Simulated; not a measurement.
# Nd2O2, r2SCAN +U: a self-consistent calculation at fixed positions

Program: an electronic-structure code (development build), plane waves with its own PAW datasets. The cell is a known structure type with other elements put in, at an estimated volume. It was generated, and needn't be a real material.

## Input

Lengths are in Å, energies in eV and positions fractional. Keys for the starting density, mixing and convergence are left out.

```yaml
crystal:
  lattice:
    - [2.62075562, 2.62075562, 0.0]
    - [-2.62075562, 2.62075562, 0.0]
    - [0.0, 0.0, 5.24151124]
  atoms:
    - { symbol: Nd, position: [0.0, 0.0, 0.0], spin: 4.0 }
    - { symbol: Nd, position: [0.5, 0.5, 0.5], spin: 4.0 }
    - { symbol: O, position: [0.0, 0.0, 0.5] }
    - { symbol: O, position: [0.5, 0.5, 0.0] }
kpoints:
  mp_grid: { grid: [5, 5, 4], shift: [0.5, 0.5, 0.5] }
magnetization:
  spin_polarized: true
scf:
  occupations: { method: gaussian, width: 0.0206 }
  lower_state_search: "off"
hamiltonian:
  pseudopotentials: { kind: paw }
  xc: r2scan
  hubbard:
    projectors: all-electron-ortho-atomic
    sites: [{ species: Nd, l: f, u_eff: 5.66 }]
basis:
  ecutwfc: 500
```

## Result

- Free energy: -15833.1509 eV per cell, -3958.2877 eV per atom (its zero depends on the PAW datasets)
- Energy extrapolated to zero smearing: -15833.1505 eV per cell
- Valence electrons: 40
- k-points at the start of the run: 12
- Spin: collinear
- Total spin moment of the cell: about 7.1 μB

Electrons near each atom are the smooth valence density's integral over a sphere (radii in Å: Nd 1.40, O 0.95). The spheres may overlap, only waves up to 11 Å⁻¹ are summed, and the values aren't ionic charges. The spin moments are the program's own, from other spheres that don't overlap.

| Atom | Electrons | Spin moment, μB |
|---|---|---|
| Nd 1 | 11.47 | 3.13 |
| Nd 2 | 11.47 | 3.13 |
| O 3 | 5.62 | -0.01 |
| O 4 | 5.62 | -0.01 |

Long-wave Fourier components of the smooth valence density, as its integral over the cell times exp(-iG·r), in electrons:

| h k l | d, Å | Re | Im |
|---|---|---|---|
| 0 1 1 | 3.026 | 4.06 | 0.00 |
| 0 1 -1 | 3.026 | 4.06 | 0.00 |
| 1 0 1 | 3.026 | 4.06 | 0.00 |
| 1 0 -1 | 3.026 | 4.06 | 0.00 |
| 0 0 2 | 2.621 | 19.0 | 0.00 |
| 1 1 0 | 2.621 | 19.0 | 0.00 |
| 1 -1 0 | 2.621 | 19.0 | 0.00 |
| 0 2 0 | 1.853 | 10.3 | 0.00 |
| 1 1 2 | 1.853 | 10.3 | 0.00 |
| 1 1 -2 | 1.853 | 10.3 | 0.00 |
| 1 -1 2 | 1.853 | 10.3 | 0.00 |
| 1 -1 -2 | 1.853 | 10.3 | 0.00 |
| 2 0 0 | 1.853 | 10.3 | 0.00 |
| 1 2 1 | 1.580 | -1.22 | 0.00 |

This state isn't known to be the ground state. An open f shell has many self-consistent states, and a run often ends in a higher one.
